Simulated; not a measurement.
# N3Ca3B, PBE: a self-consistent calculation at fixed positions

Program: an electronic-structure code (development build), plane waves with its own PAW datasets. The cell is strained, with displaced atoms. It was generated, and needn't be a real material.

## Input

Lengths are in Å, energies in eV and positions fractional. Keys for the starting density, mixing and convergence are left out.

```yaml
crystal:
  lattice:
    - [3.739855, -0.076004, 0.065485]
    - [-0.076004, 3.729451, 0.012956]
    - [0.151537, 0.029982, 8.100549]
  atoms:
    - { symbol: "N", position: [0.977724, 0.981734, 0.334953] }
    - { symbol: "N", position: [0.015337, 0.979617, 0.652442] }
    - { symbol: Ca, position: [0.476591, 0.522216, 0.278706] }
    - { symbol: Ca, position: [0.474599, 0.516139, 0.710546] }
    - { symbol: "N", position: [0.531011, 0.5414, 0.992056] }
    - { symbol: Ca, position: [0.016278, 0.005769, 0.994555] }
    - { symbol: B, position: [0.017342, 0.025902, 0.486772] }
kpoints:
  mp_grid: { grid: [5, 5, 3], shift: [0.5, 0.0, 0.5] }
magnetization:
  spin_polarized: false
scf:
  occupations: { method: fermi_dirac, width: 0.091 }
  lower_state_search: "off"
hamiltonian:
  pseudopotentials: { kind: paw }
  xc: pbe
basis:
  ecutwfc: 420
```

## Result

- Free energy: -6765.1443 eV per cell, -966.4492 eV per atom (its zero depends on the PAW datasets)
- Energy extrapolated to zero smearing: -6765.1433 eV per cell
- Valence electrons: 48
- k-points at the start of the run: 38
- Spin: not polarised

Electrons near each atom are the smooth valence density's integral over a sphere (radii in Å: N 1.02, Ca 1.40, B 1.15). The spheres may overlap, only waves up to 11 Å⁻¹ are summed, and the values aren't ionic charges.

| Atom | Electrons |
|---|---|
| N 1 | 5.18 |
| N 2 | 5.04 |
| Ca 3 | 8.54 |
| Ca 4 | 8.55 |
| N 5 | 4.69 |
| Ca 6 | 8.48 |
| B 7 | 4.73 |

Long-wave Fourier components of the smooth valence density, as the integral over the cell of the density times exp(-iG·r), in electrons:

| h k l | d, Å | Re | Im |
|---|---|---|---|
| 0 0 1 | 8.097 | 2.31 | 0.02 |
| 0 0 2 | 4.048 | -3.03 | 0.05 |
| 1 0 0 | 3.736 | -0.74 | -1.90 |
| 0 1 0 | 3.727 | -0.71 | 3.17 |
| 1 0 1 | 3.440 | -0.04 | 0.48 |
| 0 1 1 | 3.396 | -0.57 | -0.03 |
| 0 1 -1 | 3.375 | -0.87 | 0.42 |
| 1 0 -1 | 3.346 | -1.62 | 0.82 |
| 1 0 2 | 2.797 | 9.18 | 1.99 |
| 0 1 2 | 2.753 | 10.0 | -0.28 |
| 0 1 -2 | 2.731 | 9.93 | -1.68 |
| 0 0 3 | 2.699 | 19.9 | 2.11 |
| 1 0 -2 | 2.697 | 10.6 | 0.63 |
| 1 -1 0 | 2.694 | 25.6 | 2.08 |

This state isn't known to be the ground state.
